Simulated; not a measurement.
# Ru2GdH2, PBEsol: a self-consistent calculation at fixed positions

Program: an electronic-structure code (development build), plane waves with its own PAW datasets. The cell is a stack of two films. It was generated, and needn't be a real material.

## Input

Lengths are in Å, energies in eV and positions fractional. Keys for the starting density, mixing and convergence are left out.

```yaml
crystal:
  lattice:
    - [3.210134, 0.002141, 0.001633]
    - [1.606921, 2.736948, 0.016664]
    - [0.003989, 0.044693, 7.899203]
  atoms:
    - { symbol: Ru, position: [0.263374, 0.378208, 0.088186] }
    - { symbol: Ru, position: [0.769197, 0.098346, 0.288193] }
    - { symbol: Gd, position: [0.860832, 0.201011, 0.704399] }
    - { symbol: H, position: [0.317475, 0.483729, 0.853375] }
    - { symbol: H, position: [0.586838, 0.79731, 0.570312] }
kpoints:
  mp_grid: { grid: [6, 7, 3], shift: [0.0, 0.5, 0.5] }
magnetization:
  spin_polarized: false
scf:
  occupations: { method: fermi_dirac }
  lower_state_search: "off"
hamiltonian:
  pseudopotentials: { kind: paw }
  xc: pbesol
basis:
  ecutwfc: 420
```

## Result

- Free energy: -20882.6917 eV per cell, -4176.5383 eV per atom (its zero depends on the PAW datasets)
- Energy extrapolated to zero smearing: -20882.2911 eV per cell
- Valence electrons: 52
- k-points at the start of the run: 64
- Spin: not polarised

Electrons near each atom are the smooth valence density's integral over a sphere (radii in Å: Ru 1.40, Gd 1.40, H 0.66). The spheres may overlap, only waves up to 11 Å⁻¹ are summed, and the values aren't ionic charges.

| Atom | Electrons |
|---|---|
| Ru 1 | 15.36 |
| Ru 2 | 15.30 |
| Gd 3 | 16.16 |
| H 4 | 0.71 |
| H 5 | 0.68 |

Long-wave Fourier components of the smooth valence density, as its integral over the cell times exp(-iG·r), in electrons:

| h k l | d, Å | Re | Im |
|---|---|---|---|
| 0 0 1 | 7.899 | 4.13 | -5.23 |
| 0 0 2 | 3.949 | -15.7 | -12.0 |
| 1 1 0 | 2.770 | 9.14 | 9.92 |
| 1 0 0 | 2.767 | 5.63 | 7.22 |
| 0 1 0 | 2.736 | 3.30 | -19.8 |
| 0 0 3 | 2.633 | 11.0 | -7.21 |
| 1 1 1 | 2.620 | 4.96 | 11.3 |
| 1 0 -1 | 2.616 | 0.67 | -16.3 |
| 1 1 -1 | 2.609 | -20.0 | 0.30 |
| 1 0 1 | 2.607 | -4.97 | -7.00 |
| 0 1 1 | 2.594 | -7.42 | -2.99 |
| 0 1 -1 | 2.576 | -8.28 | -0.73 |
| 1 1 2 | 2.275 | -12.5 | 2.51 |
| 1 0 -2 | 2.272 | -0.13 | -12.3 |

This state isn't known to be the ground state.
